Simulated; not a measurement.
# Cl6Nb3, BLYP: a self-consistent calculation at fixed positions

Program: an electronic-structure code (development build), plane waves with its own PAW datasets. The cell is a known structure type with other elements put in, at an estimated volume. It was generated, and needn't be a real material.

## Input

Lengths are in Å, energies in eV and positions fractional. Keys for the starting density, mixing and convergence are left out.

```yaml
crystal:
  lattice:
    - [0.0, 3.437991, 0.0]
    - [2.940181, -1.718996, 6.303494]
    - [6.211748, 0.0, -6.303494]
  atoms:
    - { symbol: Cl, position: [0.297, 0.594, 0.3792] }
    - { symbol: Cl, position: [0.703, 0.406, 0.6208] }
    - { symbol: Cl, position: [0.9961, 0.9922, 0.6902] }
    - { symbol: Cl, position: [0.0039, 0.0078, 0.3098] }
    - { symbol: Cl, position: [0.6497, 0.2994, 0.0096] }
    - { symbol: Cl, position: [0.3503, 0.7006, 0.9904] }
    - { symbol: Nb, position: [0.6397, 0.2794, 0.2912] }
    - { symbol: Nb, position: [0.3603, 0.7206, 0.7088] }
    - { symbol: Nb, position: [0.0, 0.0, 0.0] }
kpoints:
  mp_grid: { grid: [5, 3, 2], shift: [0.0, 0.0, 0.5] }
magnetization:
  spin_polarized: false
scf:
  occupations: { method: methfessel_paxton, width: 0.0979 }
  lower_state_search: "off"
hamiltonian:
  pseudopotentials: { kind: paw }
  xc: blyp
basis:
  ecutwfc: 420
```

## Result

- Free energy: -20211.4840 eV per cell, -2245.7204 eV per atom (its zero depends on the PAW datasets)
- Energy extrapolated to zero smearing: -20211.4830 eV per cell
- Valence electrons: 81
- k-points at the start of the run: 15
- Spin: not polarised

Electrons near each atom are the smooth valence density's integral over a sphere (radii in Å: Cl 1.28, Nb 1.40). The spheres may overlap, only waves up to 11 Å⁻¹ are summed, and the values aren't ionic charges.

| Atom | Electrons |
|---|---|
| Cl 1 | 6.25 |
| Cl 2 | 6.25 |
| Cl 3 | 6.25 |
| Cl 4 | 6.25 |
| Cl 5 | 6.26 |
| Cl 6 | 6.26 |
| Nb 7 | 11.16 |
| Nb 8 | 11.16 |
| Nb 9 | 11.13 |

Long-wave Fourier components of the smooth valence density, as its integral over the cell times exp(-iG·r), in electrons:

| h k l | d, Å | Re | Im |
|---|---|---|---|
| 0 0 1 | 8.294 | 4.57 | 0.00 |
| 0 1 0 | 6.519 | 5.36 | 0.00 |
| 0 1 -1 | 6.303 | 28.5 | 0.00 |
| 0 1 1 | 4.429 | -5.35 | 0.00 |
| 0 1 -2 | 4.231 | -1.06 | 0.00 |
| 0 0 2 | 4.147 | -3.62 | 0.00 |
| 0 2 -1 | 3.474 | -0.10 | 0.00 |
| 1 0 0 | 3.324 | -1.17 | 0.00 |
| 1 -1 0 | 3.324 | -1.17 | 0.00 |
| 0 2 0 | 3.259 | -2.08 | 0.00 |
| 1 -1 1 | 3.185 | -2.02 | 0.00 |
| 1 0 -1 | 3.185 | -2.02 | 0.00 |
| 0 2 -2 | 3.152 | 2.33 | 0.00 |
| 0 1 2 | 3.050 | 3.21 | 0.00 |

This state isn't known to be the ground state.
